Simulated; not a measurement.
# C2HgN2Se2, a composed functional: a self-consistent calculation at fixed positions

Program: an electronic-structure code (development build), plane waves with its own PAW datasets. The cell is a known structure type with other elements put in, at an estimated volume. It was generated, and needn't be a real material.

## Input

Lengths are in Å, energies in eV and positions fractional. Keys for the starting density, mixing and convergence are left out.

```yaml
crystal:
  lattice:
    - [0.0, 4.171532, 0.0]
    - [5.6133, -2.085766, 0.0]
    - [0.611147, 0.0, -6.613044]
  atoms:
    - { symbol: C, position: [0.2597, 0.5194, 0.7739] }
    - { symbol: C, position: [0.7403, 0.4806, 0.2261] }
    - { symbol: Hg, position: [0.0, 0.0, 0.0] }
    - { symbol: "N", position: [0.358, 0.716, 0.8362] }
    - { symbol: "N", position: [0.642, 0.284, 0.1638] }
    - { symbol: Se, position: [0.1269, 0.2538, 0.6778] }
    - { symbol: Se, position: [0.8731, 0.7462, 0.3222] }
kpoints:
  mp_grid: { grid: [5, 3, 3], shift: [0.5, 0.0, 0.5] }
magnetization:
  spin_polarized: false
scf:
  occupations: { method: fermi_dirac }
  lower_state_search: "off"
hamiltonian:
  pseudopotentials: { kind: paw }
  xc: { exchange: { rpbe: 0.36, b88: 0.64 }, correlation: pbesol }
basis:
  ecutwfc: 420
```

## Result

- Free energy: -26105.7004 eV per cell, -3729.3858 eV per atom (its zero depends on the PAW datasets)
- Energy extrapolated to zero smearing: -26105.7004 eV per cell
- Valence electrons: 70
- k-points at the start of the run: 23
- Spin: not polarised

Electrons near each atom are the smooth valence density's integral over a sphere (radii in Å: C 1.06, Hg 1.40, N 1.02, Se 1.40). The spheres may overlap, only waves up to 11 Å⁻¹ are summed, and the values aren't ionic charges.

| Atom | Electrons |
|---|---|
| C 1 | 4.78 |
| C 2 | 4.78 |
| Hg 3 | 18.58 |
| N 4 | 5.16 |
| N 5 | 5.16 |
| Se 6 | 15.55 |
| Se 7 | 15.55 |

Long-wave Fourier components of the smooth valence density, as its integral over the cell times exp(-iG·r), in electrons:

| h k l | d, Å | Re | Im |
|---|---|---|---|
| 0 0 1 | 6.613 | 11.0 | 0.00 |
| 0 1 0 | 5.590 | 7.97 | 0.00 |
| 0 1 1 | 4.477 | 30.2 | 0.00 |
| 0 1 -1 | 4.088 | -1.65 | 0.00 |
| 1 0 0 | 3.908 | 26.8 | 0.00 |
| 1 -1 0 | 3.908 | 26.8 | 0.00 |
| 1 0 1 | 3.413 | 29.1 | 0.00 |
| 1 -1 -1 | 3.413 | 29.1 | 0.00 |
| 1 0 -1 | 3.318 | -20.4 | 0.00 |
| 1 -1 1 | 3.318 | -20.4 | 0.00 |
| 0 0 2 | 3.307 | -8.91 | 0.00 |
| 0 1 2 | 2.968 | -5.47 | 0.00 |
| 0 2 0 | 2.795 | -11.0 | 0.00 |
| 1 1 0 | 2.779 | 2.90 | 0.00 |

This state isn't known to be the ground state.
